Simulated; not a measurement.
# Ag2Pb4, PBE with spin-orbit coupling: a self-consistent calculation at fixed positions

Program: an electronic-structure code (development build), plane waves with its own PAW datasets. The cell is a known structure type with other elements put in, at an estimated volume, with no exact symmetry. It was generated, and needn't be a real material.

## Input

Lengths are in Å, energies in eV and positions fractional. Keys for the starting density, mixing and convergence are left out.

```yaml
crystal:
  lattice:
    - [-0.00107082, -0.00079643, 5.89193557]
    - [3.61140348, -3.61145994, 2.94579988]
    - [3.61173731, 3.61072295, -2.94711241]
  atoms:
    - { symbol: Ag, position: [0.250702, 0.986713, 0.992678] }
    - { symbol: Ag, position: [0.767548, 0.006227, 0.010259] }
    - { symbol: Pb, position: [0.656037, 0.506875, 0.806573] }
    - { symbol: Pb, position: [0.150914, 0.192843, 0.511538] }
    - { symbol: Pb, position: [0.347451, 0.498471, 0.185555] }
    - { symbol: Pb, position: [0.861263, 0.797838, 0.513218] }
kpoints:
  mp_grid: { grid: [4, 4, 4], shift: [0.0, 0.5, 0.5] }
magnetization:
  noncollinear: true
  spin_orbit: true
scf:
  occupations: { method: fermi_dirac }
hamiltonian:
  pseudopotentials: { kind: paw_fr }
  xc: pbe
basis:
  ecutwfc: 420
```

## Result

- Free energy: -62965.8480 eV per cell, -10494.3080 eV per atom (its zero depends on the PAW datasets)
- Energy extrapolated to zero smearing: -62965.7952 eV per cell
- Valence electrons: 94
- k-points at the start of the run: 32
- Spin: spinor wavefunctions, with every site's spin moment under 0.01 μB

Electrons near each atom are the smooth valence density's integral over a sphere (radii in Å: Ag 1.40, Pb 1.40). The spheres may overlap, only waves up to 11 Å⁻¹ are summed, and the values aren't ionic charges.

| Atom | Electrons |
|---|---|
| Ag 1 | 18.04 |
| Ag 2 | 18.04 |
| Pb 3 | 12.03 |
| Pb 4 | 12.03 |
| Pb 5 | 12.03 |
| Pb 6 | 12.03 |

Long-wave Fourier components of the smooth valence density, as its integral over the cell times exp(-iG·r), in electrons:

| h k l | d, Å | Re | Im |
|---|---|---|---|
| 0 1 0 | 5.107 | 17.7 | 1.30 |
| 0 0 1 | 5.106 | 18.8 | 1.60 |
| 1 0 -1 | 4.566 | -1.18 | -0.90 |
| 1 1 -1 | 4.566 | 1.33 | 1.36 |
| 1 1 0 | 4.565 | 3.49 | -0.34 |
| 1 0 0 | 4.565 | 2.64 | -0.45 |
| 0 1 1 | 3.612 | 15.4 | 0.60 |
| 0 1 -1 | 3.611 | 16.6 | 0.54 |
| 2 1 -1 | 2.946 | 4.65 | 1.57 |
| 1 -1 -1 | 2.833 | -22.3 | 0.12 |
| 1 0 -2 | 2.833 | 20.8 | 0.22 |
| 1 1 -2 | 2.832 | -21.3 | -0.08 |
| 1 2 -1 | 2.832 | 24.8 | 0.74 |
| 1 2 0 | 2.832 | -16.7 | 0.00 |

This state isn't known to be the ground state.
